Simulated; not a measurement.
# O6CdV2, PBE: a self-consistent calculation at fixed positions

Program: an electronic-structure code (development build), plane waves with its own PAW datasets. The cell is disordered. It was generated, and needn't be a real material.

## Input

Lengths are in Å, energies in eV and positions fractional. Keys for the starting density, mixing and convergence are left out.

```yaml
crystal:
  lattice:
    - [4.76647, 0.166521, 0.96943]
    - [-0.617506, 4.624316, -0.12813]
    - [-0.233317, -0.40981, 4.863518]
  atoms:
    - { symbol: O, position: [0.218068, 0.931891, 0.58505] }
    - { symbol: O, position: [0.500927, 0.107547, 0.375574] }
    - { symbol: Cd, position: [0.650534, 0.983579, 0.91497] }
    - { symbol: V, position: [0.114819, 0.634034, 0.951708] }
    - { symbol: V, position: [0.777916, 0.538215, 0.483061] }
    - { symbol: O, position: [0.173982, 0.274457, 0.464833] }
    - { symbol: O, position: [0.993927, 0.15805, 0.177803] }
    - { symbol: O, position: [0.39151, 0.269585, 0.723641] }
    - { symbol: O, position: [0.337278, 0.622642, 0.356806] }
kpoints:
  mp_grid: { grid: [4, 4, 4], shift: [0.5, 0.5, 0.0] }
magnetization:
  spin_polarized: false
scf:
  occupations: { method: fermi_dirac }
  lower_state_search: "off"
hamiltonian:
  pseudopotentials: { kind: paw }
  xc: pbe
basis:
  ecutwfc: 420
```

## Result

- Free energy: -17461.1213 eV per cell, -1940.1246 eV per atom (its zero depends on the PAW datasets)
- Energy extrapolated to zero smearing: -17460.9638 eV per cell
- Valence electrons: 82
- k-points at the start of the run: 32
- Spin: not polarised

Electrons near each atom are the smooth valence density's integral over a sphere (radii in Å: O 0.95, Cd 1.40, V 1.40). The spheres may overlap, only waves up to 11 Å⁻¹ are summed, and the values aren't ionic charges.

| Atom | Electrons |
|---|---|
| O 1 | 5.41 |
| O 2 | 5.45 |
| Cd 3 | 18.74 |
| V 4 | 11.62 |
| V 5 | 11.64 |
| O 6 | 5.39 |
| O 7 | 5.43 |
| O 8 | 5.49 |
| O 9 | 5.40 |

Long-wave Fourier components of the smooth valence density, as its integral over the cell times exp(-iG·r), in electrons:

| h k l | d, Å | Re | Im |
|---|---|---|---|
| 0 0 1 | 4.812 | -1.06 | 4.68 |
| 1 0 0 | 4.795 | -3.47 | -0.26 |
| 0 1 0 | 4.624 | 5.95 | -0.19 |
| 1 0 1 | 3.662 | 0.25 | 1.49 |
| 0 1 -1 | 3.496 | 16.4 | 1.47 |
| 1 -1 0 | 3.483 | -11.9 | 3.26 |
| 0 1 1 | 3.193 | 9.63 | 12.8 |
| 1 1 0 | 3.192 | -13.3 | 10.2 |
| 1 0 -1 | 3.182 | 3.92 | 11.2 |
| 1 -1 1 | 3.081 | -9.18 | 17.2 |
| 1 1 1 | 2.698 | -11.6 | 14.7 |
| 1 1 -1 | 2.624 | 8.37 | 28.0 |
| 1 -1 -1 | 2.619 | -15.2 | 20.4 |
| 0 0 2 | 2.406 | 16.0 | 16.8 |

This state isn't known to be the ground state.
